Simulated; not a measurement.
# PbNCa3, r2SCAN: a self-consistent calculation at fixed positions

Program: an electronic-structure code (development build), plane waves with its own PAW datasets. The cell matches entry 1527233 of the Crystallography Open Database, at 1.006 times its volume per atom.

## Input

Lengths are in Å, energies in eV and positions fractional. Keys for the starting density, mixing and convergence are left out.

```yaml
crystal:
  lattice:
    - [4.964331, 0.0, 0.0]
    - [0.0, 4.964331, 0.0]
    - [0.0, 0.0, 4.964331]
  atoms:
    - { symbol: Pb, position: [0.5, 0.5, 0.5] }
    - { symbol: "N", position: [0.0, 0.0, 0.0] }
    - { symbol: Ca, position: [0.0, 0.5, 0.5] }
    - { symbol: Ca, position: [0.5, 0.0, 0.5] }
    - { symbol: Ca, position: [0.5, 0.5, 0.0] }
kpoints:
  mp_grid: { grid: [4, 4, 4], shift: [0.5, 0.5, 0.5] }
magnetization:
  spin_polarized: false
scf:
  occupations: { method: fermi_dirac }
  lower_state_search: "off"
hamiltonian:
  pseudopotentials: { kind: paw }
  xc: r2scan
basis:
  ecutwfc: 500
```

## Result

- Free energy: -17761.7620 eV per cell, -3552.3524 eV per atom (its zero depends on the PAW datasets)
- Energy extrapolated to zero smearing: -17761.7031 eV per cell
- Valence electrons: 49
- k-points at the start of the run: 4
- Spin: not polarised

Electrons near each atom are the smooth valence density's integral over a sphere (radii in Å: Pb 1.40, N 1.02, Ca 1.40). The spheres may overlap, only waves up to 11 Å⁻¹ are summed, and the values aren't ionic charges.

| Atom | Electrons |
|---|---|
| Pb 1 | 13.07 |
| N 2 | 4.28 |
| Ca 3 | 8.82 |
| Ca 4 | 8.82 |
| Ca 5 | 8.82 |

Long-wave Fourier components of the smooth valence density, as its integral over the cell times exp(-iG·r), in electrons:

| h k l | d, Å | Re | Im |
|---|---|---|---|
| 0 0 1 | 4.964 | -14.2 | 0.00 |
| 0 1 0 | 4.964 | -14.2 | 0.00 |
| 1 0 0 | 4.964 | -14.2 | 0.00 |
| 0 1 1 | 3.510 | 6.53 | 0.00 |
| 0 1 -1 | 3.510 | 6.53 | 0.00 |
| 1 0 1 | 3.510 | 6.53 | 0.00 |
| 1 0 -1 | 3.510 | 6.53 | 0.00 |
| 1 1 0 | 3.510 | 6.53 | 0.00 |
| 1 -1 0 | 3.510 | 6.53 | 0.00 |
| 1 1 1 | 2.866 | 12.3 | 0.00 |
| 1 1 -1 | 2.866 | 12.3 | 0.00 |
| 1 -1 1 | 2.866 | 12.3 | 0.00 |
| 1 -1 -1 | 2.866 | 12.3 | 0.00 |
| 0 0 2 | 2.482 | 22.6 | 0.00 |

This state isn't known to be the ground state.
